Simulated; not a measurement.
# LiCr2O6Cl, r2SCAN +U: a self-consistent calculation at fixed positions

Program: an electronic-structure code (development build), plane waves with its own PAW datasets. The cell is a known structure type with other elements put in, at an estimated volume. It was generated, and needn't be a real material.

## Input

Lengths are in Å, energies in eV and positions fractional. Keys for the starting density, mixing and convergence are left out.

```yaml
crystal:
  lattice:
    - [5.0783773, 0.0, 0.0]
    - [-2.53918915, 4.39800762, 0.0]
    - [0.0, 0.0, 7.12630632]
  atoms:
    - { symbol: Li, position: [0.0, 0.0, 0.0] }
    - { symbol: Cr, position: [0.3333, 0.6667, 0.0] }
    - { symbol: Cr, position: [0.6667, 0.3333, 0.0] }
    - { symbol: O, position: [0.0, 0.63615, 0.1334] }
    - { symbol: O, position: [0.36385, 0.36385, 0.1334] }
    - { symbol: O, position: [0.63615, 0.0, 0.1334] }
    - { symbol: O, position: [0.36385, 0.0, 0.8666] }
    - { symbol: O, position: [0.63615, 0.63615, 0.8666] }
    - { symbol: O, position: [0.0, 0.36385, 0.8666] }
    - { symbol: Cl, position: [0.0, 0.0, 0.5] }
kpoints:
  mp_grid: { grid: [4, 4, 3], shift: [0.0, 0.0, 0.0] }
magnetization:
  spin_polarized: false
scf:
  occupations: { method: fermi_dirac }
  lower_state_search: "off"
hamiltonian:
  pseudopotentials: { kind: paw }
  xc: r2scan
  hubbard:
    projectors: atomic
    sites: [{ species: Cr, l: d, u: 7.0, j: 0.8 }]
basis:
  ecutwfc: 500
```

## Result

- Free energy: -11447.1100 eV per cell, -1144.7110 eV per atom (its zero depends on the PAW datasets)
- Energy extrapolated to zero smearing: -11446.9795 eV per cell
- Valence electrons: 74
- k-points at the start of the run: 17
- Spin: not polarised

Electrons near each atom are the smooth valence density's integral over a sphere (radii in Å: Li 1.40, Cr 1.40, O 0.95, Cl 1.28). The spheres may overlap, only waves up to 11 Å⁻¹ are summed, and the values aren't ionic charges.

| Atom | Electrons |
|---|---|
| Li 1 | 3.43 |
| Cr 2 | 14.93 |
| Cr 3 | 14.93 |
| O 4 | 5.62 |
| O 5 | 5.62 |
| O 6 | 5.62 |
| O 7 | 5.62 |
| O 8 | 5.62 |
| O 9 | 5.62 |
| Cl 10 | 5.86 |

Eigenvalues of the Hubbard occupation matrices (for one spin):

- Cr 2 3d: 0.41 0.41 0.66 0.66 0.70
- Cr 3 3d: 0.41 0.41 0.66 0.66 0.70

Long-wave Fourier components of the smooth valence density, as its integral over the cell times exp(-iG·r), in electrons:

| h k l | d, Å | Re | Im |
|---|---|---|---|
| 0 0 1 | 7.126 | 44.4 | 0.00 |
| 0 1 0 | 4.398 | -7.08 | 0.00 |
| 1 0 0 | 4.398 | -7.08 | 0.00 |
| 1 -1 0 | 4.398 | -7.09 | 0.00 |
| 0 1 1 | 3.743 | -14.7 | 0.00 |
| 0 1 -1 | 3.743 | -14.7 | 0.00 |
| 1 0 1 | 3.743 | -14.7 | 0.00 |
| 1 0 -1 | 3.743 | -14.7 | 0.00 |
| 1 -1 1 | 3.743 | -14.7 | 0.00 |
| 1 -1 -1 | 3.743 | -14.7 | 0.00 |
| 0 0 2 | 3.563 | 23.3 | 0.00 |
| 0 1 2 | 2.769 | -3.60 | 0.00 |
| 0 1 -2 | 2.769 | -3.60 | 0.00 |
| 1 0 2 | 2.769 | -3.60 | 0.00 |

This state isn't known to be the ground state.
